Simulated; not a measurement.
# H4Mg2, a composed functional: a self-consistent calculation at fixed positions

Program: an electronic-structure code (development build), plane waves with its own PAW datasets. The cell is a slab in vacuum. It was generated, and needn't be a real material.

## Input

Lengths are in Å, energies in eV and positions fractional. Keys for the starting density, mixing and convergence are left out.

```yaml
crystal:
  lattice:
    - [5.479138, 0.0, 0.0]
    - [1.617804, -5.270886, 0.0]
    - [0.0, 0.0, 18.27772153]
  atoms:
    - { symbol: H, position: [0.372844, 0.760161, 0.47357909] }
    - { symbol: H, position: [0.272697, 0.327705, 0.47872055] }
    - { symbol: H, position: [0.73663, 0.442223, 0.46504702] }
    - { symbol: H, position: [0.843132, 0.899855, 0.46929439] }
    - { symbol: Mg, position: [0.030013, 0.089174, 0.46842545] }
    - { symbol: Mg, position: [0.673188, 0.695771, 0.53495298] }
kpoints:
  mp_grid: { grid: [4, 4, 1], shift: [0.0, 0.5, 0.0] }
magnetization:
  spin_polarized: false
scf:
  occupations: { method: fermi_dirac }
  lower_state_search: "off"
hamiltonian:
  pseudopotentials: { kind: paw }
  xc: { exchange: r2scan, correlation: pbesol }
efield:
  axis: 3
  dipole_correction: true
basis:
  ecutwfc: 500
```

## Result

- Free energy: -3917.6229 eV per cell, -652.9371 eV per atom (its zero depends on the PAW datasets)
- Energy extrapolated to zero smearing: -3917.5801 eV per cell
- Valence electrons: 24
- k-points at the start of the run: 8
- Spin: not polarised

Electrons near each atom are the smooth valence density's integral over a sphere (radii in Å: H 0.66, Mg 1.40). The spheres may overlap, only waves up to 11 Å⁻¹ are summed, and the values aren't ionic charges.

| Atom | Electrons |
|---|---|
| H 1 | 0.61 |
| H 2 | 0.56 |
| H 3 | 0.64 |
| H 4 | 0.69 |
| Mg 5 | 8.83 |
| Mg 6 | 8.73 |

Long-wave Fourier components of the smooth valence density, as its integral over the cell times exp(-iG·r), in electrons:

| h k l | d, Å | Re | Im |
|---|---|---|---|
| 0 0 1 | 18.278 | -23.3 | -0.62 |
| 0 0 2 | 9.139 | 21.2 | 1.25 |
| 0 0 3 | 6.093 | -18.1 | -1.80 |
| 0 1 0 | 5.271 | 3.70 | 3.69 |
| 1 0 0 | 5.238 | 3.91 | 5.83 |
| 0 1 1 | 5.064 | -6.03 | -5.37 |
| 0 1 -1 | 5.064 | -1.22 | -1.74 |
| 1 0 1 | 5.035 | -5.51 | -7.95 |
| 1 0 -1 | 5.035 | -2.15 | -3.30 |
| 0 0 4 | 4.569 | 14.4 | 2.18 |
| 0 1 2 | 4.566 | 8.03 | 6.69 |
| 0 1 -2 | 4.566 | -1.21 | -0.33 |
| 1 0 2 | 4.544 | 6.83 | 9.55 |
| 1 0 -2 | 4.544 | 0.37 | 0.59 |

This state isn't known to be the ground state.
